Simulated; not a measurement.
# MnSb2O6Co2F4, a composed functional: a self-consistent calculation at fixed positions

Program: an electronic-structure code (development build), plane waves with its own PAW datasets. The cell is a stack of two films. It was generated, and needn't be a real material.

## Input

Lengths are in Å, energies in eV and positions fractional. Keys for the starting density, mixing and convergence are left out.

```yaml
crystal:
  lattice:
    - [4.950128, 0.021148, 0.016918]
    - [-0.019987, -4.794123, -0.074435]
    - [0.028717, 0.13369, 8.36357]
  atoms:
    - { symbol: Mn, position: [0.771678, 0.428655, 0.104055], spin: 4.5 }
    - { symbol: Sb, position: [0.745641, 0.898478, 0.477146] }
    - { symbol: Sb, position: [0.227827, 0.883175, 0.300416] }
    - { symbol: O, position: [0.122492, 0.664091, 0.091849] }
    - { symbol: O, position: [0.552446, 0.6586, 0.29098] }
    - { symbol: O, position: [0.107087, 0.683806, 0.454313] }
    - { symbol: O, position: [0.443517, 0.151456, 0.460145] }
    - { symbol: O, position: [0.360736, 0.111531, 0.084708] }
    - { symbol: O, position: [0.940256, 0.163396, 0.287726] }
    - { symbol: Co, position: [0.23434, 0.163523, 0.687572], spin: 3.0 }
    - { symbol: Co, position: [0.784023, 0.664228, 0.836053], spin: 3.0 }
    - { symbol: F, position: [0.57121, 0.463458, 0.678117] }
    - { symbol: F, position: [0.053012, 0.388602, 0.862516] }
    - { symbol: F, position: [0.993215, 0.838147, 0.65965] }
    - { symbol: F, position: [0.423287, 0.956802, 0.851791] }
kpoints:
  mp_grid: { grid: [4, 4, 2], shift: [0.0, 0.0, 0.0] }
magnetization:
  spin_polarized: true
scf:
  occupations: { method: fermi_dirac }
hamiltonian:
  pseudopotentials: { kind: paw }
  xc:
    exchange: { pbe: { weight: 1.0, kappa: 1.054, mu: 0.26 } }
    correlation: { pbe: { weight: 1.0, beta: 0.0787 } }
basis:
  ecutwfc: 420
```

## Result

- Free energy: -33898.2704 eV per cell, -2259.8847 eV per atom (its zero depends on the PAW datasets)
- Energy extrapolated to zero smearing: -33898.2077 eV per cell
- Valence electrons: 143
- k-points at the start of the run: 20
- Spin: collinear
- Total spin moment of the cell: about 3.1 μB

Electrons near each atom are the smooth valence density's integral over a sphere (radii in Å: Mn 1.40, Sb 1.40, O 0.95, Co 1.39, F 0.96). The spheres may overlap, only waves up to 11 Å⁻¹ are summed, and the values aren't ionic charges. The spin moments are the program's own, from other spheres that don't overlap.

| Atom | Electrons | Spin moment, μB |
|---|---|---|
| Mn 1 | 13.88 | 3.76 |
| Sb 2 | 13.49 | -0.06 |
| Sb 3 | 14.32 | 0.00 |
| O 4 | 5.56 | -0.10 |
| O 5 | 5.73 | -0.02 |
| O 6 | 5.91 | -0.06 |
| O 7 | 5.72 | -0.09 |
| O 8 | 5.34 | -0.77 |
| O 9 | 5.66 | -0.03 |
| Co 10 | 16.35 | 2.39 |
| Co 11 | 16.47 | -2.20 |
| F 12 | 6.70 | -0.06 |
| F 13 | 6.72 | 0.00 |
| F 14 | 6.84 | -0.06 |
| F 15 | 6.65 | -0.01 |

Long-wave Fourier components of the smooth valence density, as its integral over the cell times exp(-iG·r), in electrons:

| h k l | d, Å | Re | Im |
|---|---|---|---|
| 0 0 1 | 8.360 | -6.70 | 7.16 |
| 1 0 0 | 4.950 | 8.02 | 0.72 |
| 0 1 0 | 4.792 | 7.03 | 12.5 |
| 1 0 1 | 4.272 | 2.12 | 8.94 |
| 1 0 -1 | 4.247 | 4.02 | 6.35 |
| 0 1 -1 | 4.215 | -29.5 | -1.41 |
| 0 0 2 | 4.180 | -16.6 | 3.07 |
| 0 1 1 | 4.102 | -19.4 | -9.09 |
| 1 -1 0 | 3.457 | 9.11 | -33.9 |
| 1 1 0 | 3.429 | -20.7 | -19.7 |
| 1 -1 1 | 3.226 | -8.35 | 17.6 |
| 1 0 2 | 3.204 | -8.22 | 11.0 |
| 0 1 -2 | 3.200 | 21.4 | -5.39 |
| 1 1 -1 | 3.192 | -6.20 | 9.85 |

This state isn't known to be the ground state.
